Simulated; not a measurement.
# Yb2Cs2Se6Zn2, r2SCAN: a self-consistent calculation at fixed positions

Program: an electronic-structure code (development build), plane waves with its own PAW datasets. The cell is strained, with displaced atoms. It was generated, and needn't be a real material.

## Input

Lengths are in Å, energies in eV and positions fractional. Keys for the starting density, mixing and convergence are left out.

```yaml
crystal:
  lattice:
    - [4.233281, -0.004702, -0.005269]
    - [2.125724, -7.934279, 0.016952]
    - [0.013937, 0.026816, -10.908903]
  atoms:
    - { symbol: Yb, position: [0.040584, 0.975402, 0.000636] }
    - { symbol: Yb, position: [0.940327, 0.04023, 0.509555] }
    - { symbol: Cs, position: [0.767304, 0.53392, 0.763514] }
    - { symbol: Cs, position: [0.260945, 0.487491, 0.237749] }
    - { symbol: Se, position: [0.421097, 0.240387, 0.954837] }
    - { symbol: Se, position: [0.651471, 0.774852, 0.458086] }
    - { symbol: Se, position: [0.603588, 0.747435, 0.059642] }
    - { symbol: Se, position: [0.397599, 0.224585, 0.55942] }
    - { symbol: Se, position: [0.042381, 0.894504, 0.744684] }
    - { symbol: Se, position: [0.883755, 0.122429, 0.243169] }
    - { symbol: Zn, position: [0.480643, 0.079044, 0.746623] }
    - { symbol: Zn, position: [0.618318, 0.895148, 0.246461] }
kpoints:
  mp_grid: { grid: [5, 3, 2], shift: [0.5, 0.0, 0.0] }
magnetization:
  spin_polarized: false
scf:
  occupations: { method: methfessel_paxton, width: 0.0272 }
  lower_state_search: standard
hamiltonian:
  pseudopotentials: { kind: paw }
  xc: r2scan
basis:
  ecutwfc: 500
```

## Result

- Free energy: -78519.9258 eV per cell, -6543.3271 eV per atom (its zero depends on the PAW datasets)
- Energy extrapolated to zero smearing: -78519.9262 eV per cell
- Valence electrons: 186
- k-points at the start of the run: 16
- Spin: not polarised

Electrons near each atom are the smooth valence density's integral over a sphere (radii in Å: Yb 1.40, Cs 1.40, Se 1.40, Zn 1.40). The spheres may overlap, only waves up to 11 Å⁻¹ are summed, and the values aren't ionic charges.

| Atom | Electrons |
|---|---|
| Yb 1 | 21.94 |
| Yb 2 | 22.08 |
| Cs 3 | 6.70 |
| Cs 4 | 6.69 |
| Se 5 | 15.00 |
| Se 6 | 15.00 |
| Se 7 | 15.17 |
| Se 8 | 15.29 |
| Se 9 | 15.15 |
| Se 10 | 15.07 |
| Zn 11 | 11.28 |
| Zn 12 | 11.26 |

Long-wave Fourier components of the smooth valence density, as its integral over the cell times exp(-iG·r), in electrons:

| h k l | d, Å | Re | Im |
|---|---|---|---|
| 0 0 1 | 10.909 | 1.42 | 1.55 |
| 0 1 0 | 7.932 | 75.8 | -0.84 |
| 0 1 -1 | 6.430 | -13.9 | 3.44 |
| 0 1 1 | 6.400 | 5.23 | 11.2 |
| 0 0 2 | 5.454 | 25.1 | -10.2 |
| 0 1 -2 | 4.505 | 16.1 | 2.02 |
| 0 1 2 | 4.484 | 15.4 | -7.10 |
| 1 1 0 | 4.092 | 7.09 | 13.3 |
| 1 0 0 | 4.088 | 2.14 | 17.2 |
| 0 2 0 | 3.966 | 4.52 | -5.78 |
| 1 1 1 | 3.833 | -4.85 | -6.49 |
| 1 0 1 | 3.833 | 17.1 | -11.3 |
| 1 1 -1 | 3.830 | 16.9 | -6.16 |
| 1 0 -1 | 3.823 | -22.5 | -13.2 |

This state isn't known to be the ground state.
